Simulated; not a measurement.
# Sm2S5Yb2, RPBE: a self-consistent calculation at fixed positions

Program: an electronic-structure code (development build), plane waves with its own PAW datasets. The cell is a crystal's, with a point defect. It was generated, and needn't be a real material.

## Input

Lengths are in Å, energies in eV and positions fractional. Keys for the starting density, mixing and convergence are left out.

```yaml
crystal:
  lattice:
    - [3.944784, 0.005073, 0.025962]
    - [1.964078, -6.32471, -0.01722]
    - [-0.06435, -0.045672, -9.705727]
  atoms:
    - { symbol: Sm, position: [0.788365, 0.489941, 0.734753] }
    - { symbol: Sm, position: [0.301238, 0.496389, 0.251863] }
    - { symbol: S, position: [0.311002, 0.289705, 0.900612] }
    - { symbol: S, position: [0.591294, 0.702514, 0.450922] }
    - { symbol: S, position: [0.64118, 0.696374, 0.083064] }
    - { symbol: S, position: [0.320152, 0.31407, 0.549662] }
    - { symbol: S, position: [0.117224, 0.79325, 0.754822] }
    - { symbol: Yb, position: [0.024378, 0.986772, 0.999612] }
    - { symbol: Yb, position: [0.995889, 0.967518, 0.500817] }
kpoints:
  mp_grid: { grid: [5, 3, 2], shift: [0.0, 0.0, 0.0] }
magnetization:
  spin_polarized: false
scf:
  occupations: { method: gaussian, width: 0.2947 }
  lower_state_search: "off"
hamiltonian:
  pseudopotentials: { kind: paw }
  xc: rpbe
basis:
  ecutwfc: 420
```

## Result

- Free energy: -48658.3959 eV per cell, -5406.4884 eV per atom (its zero depends on the PAW datasets)
- Energy extrapolated to zero smearing: -48657.2416 eV per cell
- Valence electrons: 110
- k-points at the start of the run: 16
- Spin: not polarised

Electrons near each atom are the smooth valence density's integral over a sphere (radii in Å: Sm 1.40, S 1.32, Yb 1.40). The spheres may overlap, only waves up to 11 Å⁻¹ are summed, and the values aren't ionic charges.

| Atom | Electrons |
|---|---|
| Sm 1 | 13.67 |
| Sm 2 | 13.63 |
| S 3 | 5.35 |
| S 4 | 5.42 |
| S 5 | 5.36 |
| S 6 | 5.31 |
| S 7 | 5.44 |
| Yb 8 | 21.98 |
| Yb 9 | 22.03 |

Long-wave Fourier components of the smooth valence density, as its integral over the cell times exp(-iG·r), in electrons:

| h k l | d, Å | Re | Im |
|---|---|---|---|
| 0 0 1 | 9.705 | -2.71 | 6.38 |
| 0 1 0 | 6.327 | 10.5 | 10.1 |
| 0 1 1 | 5.323 | 6.22 | -0.74 |
| 0 1 -1 | 5.277 | -1.19 | -3.80 |
| 0 0 2 | 4.852 | 23.0 | -1.45 |
| 0 1 2 | 3.868 | 55.9 | 5.31 |
| 0 1 -2 | 3.833 | 51.4 | 1.00 |
| 1 0 0 | 3.768 | 30.0 | -6.65 |
| 1 1 0 | 3.763 | 32.1 | 2.79 |
| 1 0 -1 | 3.531 | 13.0 | -12.3 |
| 1 1 -1 | 3.520 | -13.0 | -1.86 |
| 1 1 1 | 3.497 | 12.8 | -7.36 |
| 1 0 1 | 3.495 | -11.1 | 5.82 |
| 0 0 3 | 3.235 | -1.86 | -2.55 |

This state isn't known to be the ground state.
